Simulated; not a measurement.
# CsSbAgCl6, PBE: a self-consistent calculation at fixed positions

Program: an electronic-structure code (development build), plane waves with its own PAW datasets. The cell is a crystal's, with a point defect. It was generated, and needn't be a real material.

## Input

Lengths are in Å, energies in eV and positions fractional. Keys for the starting density, mixing and convergence are left out.

```yaml
crystal:
  lattice:
    - [-0.151727, 5.219191, 5.077536]
    - [5.134986, -0.19924, 5.125049]
    - [5.107029, 5.238748, -0.171283]
  atoms:
    - { symbol: Cs, position: [0.755091, 0.744335, 0.756481] }
    - { symbol: Sb, position: [0.993285, 0.004942, 0.005426] }
    - { symbol: Ag, position: [0.512548, 0.488386, 0.501571] }
    - { symbol: Cl, position: [0.754291, 0.24712, 0.253749] }
    - { symbol: Cl, position: [0.248796, 0.747463, 0.250572] }
    - { symbol: Cl, position: [0.256052, 0.742869, 0.752976] }
    - { symbol: Cl, position: [0.752622, 0.24073, 0.761437] }
    - { symbol: Cl, position: [0.246392, 0.246251, 0.755136] }
    - { symbol: Cl, position: [0.743455, 0.75156, 0.263649] }
kpoints:
  mp_grid: { grid: [3, 3, 3], shift: [0.0, 0.0, 0.0] }
magnetization:
  spin_polarized: false
scf:
  occupations: { method: fermi_dirac }
  lower_state_search: "off"
hamiltonian:
  pseudopotentials: { kind: paw }
  xc: pbe
basis:
  ecutwfc: 420
```

## Result

- Free energy: -26231.6605 eV per cell, -2914.6289 eV per atom (its zero depends on the PAW datasets)
- Energy extrapolated to zero smearing: -26231.6328 eV per cell
- Valence electrons: 85
- k-points at the start of the run: 14
- Spin: not polarised

Electrons near each atom are the smooth valence density's integral over a sphere (radii in Å: Cs 1.40, Sb 1.40, Ag 1.40, Cl 1.28). The spheres may overlap, only waves up to 11 Å⁻¹ are summed, and the values aren't ionic charges.

| Atom | Electrons |
|---|---|
| Cs 1 | 6.68 |
| Sb 2 | 12.79 |
| Ag 3 | 17.88 |
| Cl 4 | 6.21 |
| Cl 5 | 6.16 |
| Cl 6 | 6.17 |
| Cl 7 | 6.19 |
| Cl 8 | 6.19 |
| Cl 9 | 6.19 |

Long-wave Fourier components of the smooth valence density, as its integral over the cell times exp(-iG·r), in electrons:

| h k l | d, Å | Re | Im |
|---|---|---|---|
| 0 1 0 | 6.147 | -4.19 | 4.98 |
| 0 0 1 | 6.108 | -3.97 | 6.23 |
| 1 0 0 | 6.077 | -4.07 | 8.27 |
| 1 1 1 | 5.846 | -3.95 | -6.35 |
| 1 0 1 | 5.323 | 33.4 | -1.34 |
| 0 1 1 | 5.193 | 33.2 | -0.43 |
| 1 1 0 | 5.182 | 33.2 | -0.07 |
| 0 1 -1 | 3.794 | 19.7 | 0.74 |
| 1 -1 0 | 3.784 | 19.6 | -0.54 |
| 1 0 -1 | 3.715 | 19.6 | -0.60 |
| 1 1 2 | 3.654 | 19.4 | -1.20 |
| 2 1 1 | 3.637 | 19.3 | -1.93 |
| 1 2 1 | 3.624 | 19.3 | 0.57 |
| 1 -1 1 | 3.257 | -4.15 | 6.05 |

This state isn't known to be the ground state.
